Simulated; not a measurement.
# YPd2Tb, PBE: a self-consistent calculation at fixed positions

Program: an electronic-structure code (development build), plane waves with its own PAW datasets. The cell is a known structure type with other elements put in, then strained and with its atoms displaced. It was generated, and needn't be a real material.

## Input

Lengths are in Å, energies in eV and positions fractional. Keys for the starting density, mixing and convergence are left out.

```yaml
crystal:
  lattice:
    - [-0.006298, 3.432034, 3.467121]
    - [3.539243, -0.016936, 3.477759]
    - [3.516761, 3.420191, 0.005546]
  atoms:
    - { symbol: "Y", position: [0.481633, 0.441625, 0.524263] }
    - { symbol: Pd, position: [0.264113, 0.242331, 0.245827] }
    - { symbol: Pd, position: [0.761468, 0.792365, 0.724715] }
    - { symbol: Tb, position: [0.968647, 0.003915, 0.00316] }
kpoints:
  mp_grid: { grid: [5, 5, 5], shift: [0.5, 0.5, 0.0] }
magnetization:
  spin_polarized: false
scf:
  occupations: { method: fermi_dirac }
  lower_state_search: "off"
hamiltonian:
  pseudopotentials: { kind: paw }
  xc: pbe
basis:
  ecutwfc: 420
```

## Result

- Free energy: -27735.9253 eV per cell, -6933.9813 eV per atom (its zero depends on the PAW datasets)
- Energy extrapolated to zero smearing: -27735.4899 eV per cell
- Valence electrons: 66
- k-points at the start of the run: 63
- Spin: not polarised

Electrons near each atom are the smooth valence density's integral over a sphere (radii in Å: Y 1.40, Pd 1.40, Tb 1.40). The spheres may overlap, only waves up to 11 Å⁻¹ are summed, and the values aren't ionic charges.

| Atom | Electrons |
|---|---|
| Y 1 | 9.00 |
| Pd 2 | 17.34 |
| Pd 3 | 17.37 |
| Tb 4 | 16.99 |

Long-wave Fourier components of the smooth valence density, as its integral over the cell times exp(-iG·r), in electrons:

| h k l | d, Å | Re | Im |
|---|---|---|---|
| 0 1 0 | 4.035 | 11.9 | -3.32 |
| 1 0 0 | 4.019 | 6.62 | 1.96 |
| 1 1 1 | 4.009 | 4.99 | 0.12 |
| 0 0 1 | 4.001 | 5.31 | 0.60 |
| 0 1 1 | 3.531 | -7.00 | 1.19 |
| 1 1 0 | 3.470 | -7.04 | 9.93 |
| 1 0 1 | 3.434 | -7.03 | 1.72 |
| 1 2 1 | 2.481 | 31.4 | -0.03 |
| 1 -1 0 | 2.472 | 32.7 | 1.73 |
| 1 0 -1 | 2.469 | 32.6 | -0.14 |
| 1 1 2 | 2.452 | 32.8 | 1.91 |
| 0 1 -1 | 2.443 | 31.5 | -1.84 |
| 2 1 1 | 2.439 | 31.5 | 1.67 |
| 0 2 1 | 2.128 | 1.75 | -1.84 |

This state isn't known to be the ground state.
